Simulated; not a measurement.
# W4Zr2, revPBE with spin-orbit coupling: a self-consistent calculation at fixed positions

Program: an electronic-structure code (development build), plane waves with its own PAW datasets. The cell is strained, with displaced atoms. It was generated, and needn't be a real material.

## Input

Lengths are in Å, energies in eV and positions fractional. Keys for the starting density, mixing and convergence are left out.

```yaml
crystal:
  lattice:
    - [0.041305, 3.843382, 3.798265]
    - [3.909459, -0.000472, 3.840041]
    - [3.875153, 3.850852, 0.033835]
  atoms:
    - { symbol: W, position: [0.645105, 0.585968, 0.635469], spin: 1, spin_axis: [0.70931, 0.70487, 0.00619] }
    - { symbol: W, position: [0.138176, 0.631856, 0.604788], spin: 1, spin_axis: [0.70931, 0.70487, 0.00619] }
    - { symbol: W, position: [0.647347, 0.616773, 0.113151], spin: 1, spin_axis: [0.70931, 0.70487, 0.00619] }
    - { symbol: W, position: [0.609504, 0.133065, 0.634992], spin: 1, spin_axis: [0.70931, 0.70487, 0.00619] }
    - { symbol: Zr, position: [0.980051, 0.975357, 0.03483] }
    - { symbol: Zr, position: [0.226938, 0.229373, 0.289532] }
kpoints:
  mp_grid: { grid: [4, 4, 4], shift: [0.5, 0.0, 0.0] }
magnetization:
  noncollinear: true
  spin_orbit: true
scf:
  occupations: { method: gaussian, width: 0.1164 }
hamiltonian:
  pseudopotentials: { kind: paw_fr }
  xc: revpbe
basis:
  ecutwfc: 420
```

## Result

- Free energy: -50053.3402 eV per cell, -8342.2234 eV per atom (its zero depends on the PAW datasets)
- Energy extrapolated to zero smearing: -50053.3315 eV per cell
- Valence electrons: 80
- k-points at the start of the run: 64
- Spin: spinor wavefunctions, with every site's spin moment under 0.01 μB

Electrons near each atom are the smooth valence density's integral over a sphere (radii in Å: W 1.40, Zr 1.40). The spheres may overlap, only waves up to 11 Å⁻¹ are summed, and the values aren't ionic charges.

| Atom | Electrons |
|---|---|
| W 1 | 12.61 |
| W 2 | 12.63 |
| W 3 | 12.61 |
| W 4 | 12.61 |
| Zr 5 | 9.97 |
| Zr 6 | 9.98 |

Long-wave Fourier components of the smooth valence density, as its integral over the cell times exp(-iG·r), in electrons:

| h k l | d, Å | Re | Im |
|---|---|---|---|
| 0 1 0 | 4.464 | -7.08 | 5.05 |
| 1 1 1 | 4.463 | -6.95 | -4.98 |
| 0 0 1 | 4.410 | -7.72 | 4.96 |
| 1 0 0 | 4.399 | -4.11 | 7.67 |
| 0 1 1 | 3.871 | 2.40 | 0.47 |
| 1 0 1 | 3.847 | -1.27 | 0.22 |
| 1 1 0 | 3.802 | 1.01 | 0.06 |
| 1 2 1 | 2.740 | 10.6 | 0.46 |
| 1 1 2 | 2.731 | 10.2 | -2.01 |
| 1 -1 0 | 2.726 | 9.95 | -4.37 |
| 0 1 -1 | 2.707 | 9.22 | 4.80 |
| 2 1 1 | 2.701 | 10.1 | 2.35 |
| 1 0 -1 | 2.686 | 9.73 | 6.99 |
| 1 2 2 | 2.343 | 11.4 | -10.8 |

This state isn't known to be the ground state.
